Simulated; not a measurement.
# In4S8Mn2, r2SCAN: a self-consistent calculation at fixed positions

Program: an electronic-structure code (development build), plane waves with its own PAW datasets. The cell is strained, with displaced atoms. It was generated, and needn't be a real material.

## Input

Lengths are in Å, energies in eV and positions fractional. Keys for the starting density, mixing and convergence are left out.

```yaml
crystal:
  lattice:
    - [0.089262, 5.439342, 5.468242]
    - [5.408663, 0.072286, 5.485219]
    - [5.416599, 5.464255, 0.06435]
  atoms:
    - { symbol: In, position: [0.63412, 0.631832, 0.618056] }
    - { symbol: In, position: [0.124439, 0.627907, 0.613112] }
    - { symbol: In, position: [0.605017, 0.63269, 0.131926] }
    - { symbol: In, position: [0.629018, 0.10867, 0.640639] }
    - { symbol: S, position: [0.383789, 0.386589, 0.361739] }
    - { symbol: S, position: [0.370176, 0.914192, 0.835917] }
    - { symbol: S, position: [0.360098, 0.406181, 0.855794] }
    - { symbol: S, position: [0.889066, 0.388128, 0.867392] }
    - { symbol: S, position: [0.89209, 0.367097, 0.374351] }
    - { symbol: S, position: [0.886497, 0.880524, 0.85279] }
    - { symbol: S, position: [0.383151, 0.844358, 0.395655] }
    - { symbol: S, position: [0.858439, 0.885716, 0.375661] }
    - { symbol: Mn, position: [0.003429, 0.980899, 0.021909] }
    - { symbol: Mn, position: [0.272429, 0.253782, 0.253819] }
kpoints:
  mp_grid: { grid: [3, 3, 3], shift: [0.5, 0.0, 0.5] }
magnetization:
  spin_polarized: false
scf:
  occupations: { method: fermi_dirac }
  lower_state_search: "off"
hamiltonian:
  pseudopotentials: { kind: paw }
  xc: r2scan
basis:
  ecutwfc: 500
```

## Result

- Free energy: -37505.9616 eV per cell, -2678.9973 eV per atom (its zero depends on the PAW datasets)
- Energy extrapolated to zero smearing: -37505.7955 eV per cell
- Valence electrons: 130
- k-points at the start of the run: 14
- Spin: not polarised

Electrons near each atom are the smooth valence density's integral over a sphere (radii in Å: In 1.40, S 1.32, Mn 1.40). The spheres may overlap, only waves up to 11 Å⁻¹ are summed, and the values aren't ionic charges.

| Atom | Electrons |
|---|---|
| In 1 | 11.33 |
| In 2 | 11.39 |
| In 3 | 11.29 |
| In 4 | 11.36 |
| S 5 | 5.41 |
| S 6 | 5.37 |
| S 7 | 5.29 |
| S 8 | 5.27 |
| S 9 | 5.27 |
| S 10 | 5.31 |
| S 11 | 5.36 |
| S 12 | 5.43 |
| Mn 13 | 14.32 |
| Mn 14 | 14.23 |

Long-wave Fourier components of the smooth valence density, as the integral over the cell of the density times exp(-iG·r), in electrons:

| h k l | d, Å | Re | Im |
|---|---|---|---|
| 1 1 1 | 6.333 | 0.90 | -4.27 |
| 0 0 1 | 6.234 | -5.23 | 1.77 |
| 0 1 0 | 6.221 | -1.59 | 5.80 |
| 1 0 0 | 6.194 | -3.58 | 0.96 |
| 1 1 0 | 5.444 | -0.79 | 3.58 |
| 1 0 1 | 5.415 | -0.27 | 0.30 |
| 0 1 1 | 5.367 | 0.20 | 0.41 |
| 2 1 1 | 3.856 | 22.5 | -2.14 |
| 1 2 1 | 3.851 | 23.1 | -2.30 |
| 1 1 2 | 3.846 | 22.6 | -5.49 |
| 0 1 -1 | 3.823 | 22.8 | -2.46 |
| 1 0 -1 | 3.794 | 23.0 | -1.67 |
| 1 -1 0 | 3.778 | 22.9 | 1.47 |
| 2 2 1 | 3.304 | 16.5 | -20.7 |

This state isn't known to be the ground state. Spin polarisation was switched off, and a magnetic state may lie much lower.
